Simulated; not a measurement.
# Ga15Ba4, a composed functional: a self-consistent calculation at fixed positions

Program: an electronic-structure code (development build), plane waves with its own PAW datasets. The cell is a crystal's, with a point defect. It was generated, and needn't be a real material.

## Input

Lengths are in Å, energies in eV and positions fractional. Keys for the starting density, mixing and convergence are left out.

```yaml
crystal:
  lattice:
    - [-2.274279, 2.237399, 5.514881]
    - [6.792331, 2.246398, 5.498217]
    - [2.283278, 7.014266, -5.638507]
  atoms:
    - { symbol: Ga, position: [0.990131, 0.120896, 0.622684] }
    - { symbol: Ga, position: [0.523078, 0.615815, 0.615299] }
    - { symbol: Ga, position: [0.479511, 0.133802, 0.128415] }
    - { symbol: Ga, position: [0.967081, 0.62749, 0.115225] }
    - { symbol: Ga, position: [0.016283, 0.389734, 0.879548] }
    - { symbol: Ga, position: [0.500116, 0.373702, 0.396712] }
    - { symbol: Ga, position: [0.005132, 0.876575, 0.3659] }
    - { symbol: Ga, position: [0.894834, 0.185865, 0.310616] }
    - { symbol: Ga, position: [0.358922, 0.689826, 0.319183] }
    - { symbol: Ga, position: [0.374036, 0.217595, 0.814247] }
    - { symbol: Ga, position: [0.898752, 0.687148, 0.822107] }
    - { symbol: Ga, position: [0.110479, 0.320805, 0.176332] }
    - { symbol: Ga, position: [0.636543, 0.812052, 0.190176] }
    - { symbol: Ga, position: [0.590051, 0.321101, 0.671962] }
    - { symbol: Ga, position: [0.100426, 0.813714, 0.68961] }
    - { symbol: Ba, position: [0.974148, 0.022404, 0.004869] }
    - { symbol: Ba, position: [0.499132, 0.504238, 0.010527] }
    - { symbol: Ba, position: [0.519154, 0.988612, 0.513741] }
    - { symbol: Ba, position: [0.019026, 0.498185, 0.501612] }
kpoints:
  mp_grid: { grid: [3, 2, 2], shift: [0.0, 0.5, 0.0] }
magnetization:
  spin_polarized: false
scf:
  occupations: { method: cold, width: 0.1741 }
  lower_state_search: "off"
hamiltonian:
  pseudopotentials: { kind: paw }
  xc: { exchange: slater, correlation: pbe }
basis:
  ecutwfc: 420
```

## Result

- Free energy: -77957.3915 eV per cell, -4103.0206 eV per atom (its zero depends on the PAW datasets)
- Energy extrapolated to zero smearing: -77957.3885 eV per cell
- Valence electrons: 235
- k-points at the start of the run: 6
- Spin: not polarised

Electrons near each atom are the smooth valence density's integral over a sphere (radii in Å: Ga 1.40, Ba 1.40). The spheres may overlap, only waves up to 11 Å⁻¹ are summed, and the values aren't ionic charges.

| Atom | Electrons |
|---|---|
| Ga 1 | 11.86 |
| Ga 2 | 11.93 |
| Ga 3 | 11.90 |
| Ga 4 | 12.01 |
| Ga 5 | 12.01 |
| Ga 6 | 11.94 |
| Ga 7 | 12.01 |
| Ga 8 | 11.95 |
| Ga 9 | 12.02 |
| Ga 10 | 11.95 |
| Ga 11 | 12.03 |
| Ga 12 | 12.07 |
| Ga 13 | 11.94 |
| Ga 14 | 12.10 |
| Ga 15 | 11.90 |
| Ba 16 | 7.34 |
| Ba 17 | 7.33 |
| Ba 18 | 7.35 |
| Ba 19 | 7.37 |

Long-wave Fourier components of the smooth valence density, as the integral over the cell of the density times exp(-iG·r), in electrons:

| h k l | d, Å | Re | Im |
|---|---|---|---|
| 0 0 1 | 8.617 | -9.24 | -8.86 |
| 0 1 0 | 8.381 | -13.1 | -9.14 |
| 0 1 1 | 6.481 | -0.18 | -14.4 |
| 1 0 -1 | 5.737 | 11.8 | -5.45 |
| 1 1 0 | 5.699 | 4.75 | 15.1 |
| 0 1 -1 | 5.626 | -12.9 | 3.39 |
| 1 0 0 | 5.548 | 15.1 | 0.33 |
| 1 1 -1 | 5.540 | -47.2 | -0.27 |
| 0 0 2 | 4.309 | -29.4 | -13.5 |
| 1 0 -2 | 4.256 | -12.9 | -10.9 |
| 1 1 1 | 4.228 | -51.4 | 8.78 |
| 1 -1 -1 | 4.201 | -38.9 | -12.4 |
| 0 2 0 | 4.190 | -36.5 | -6.55 |
| 1 2 0 | 4.168 | 6.41 | 8.56 |

This state isn't known to be the ground state.
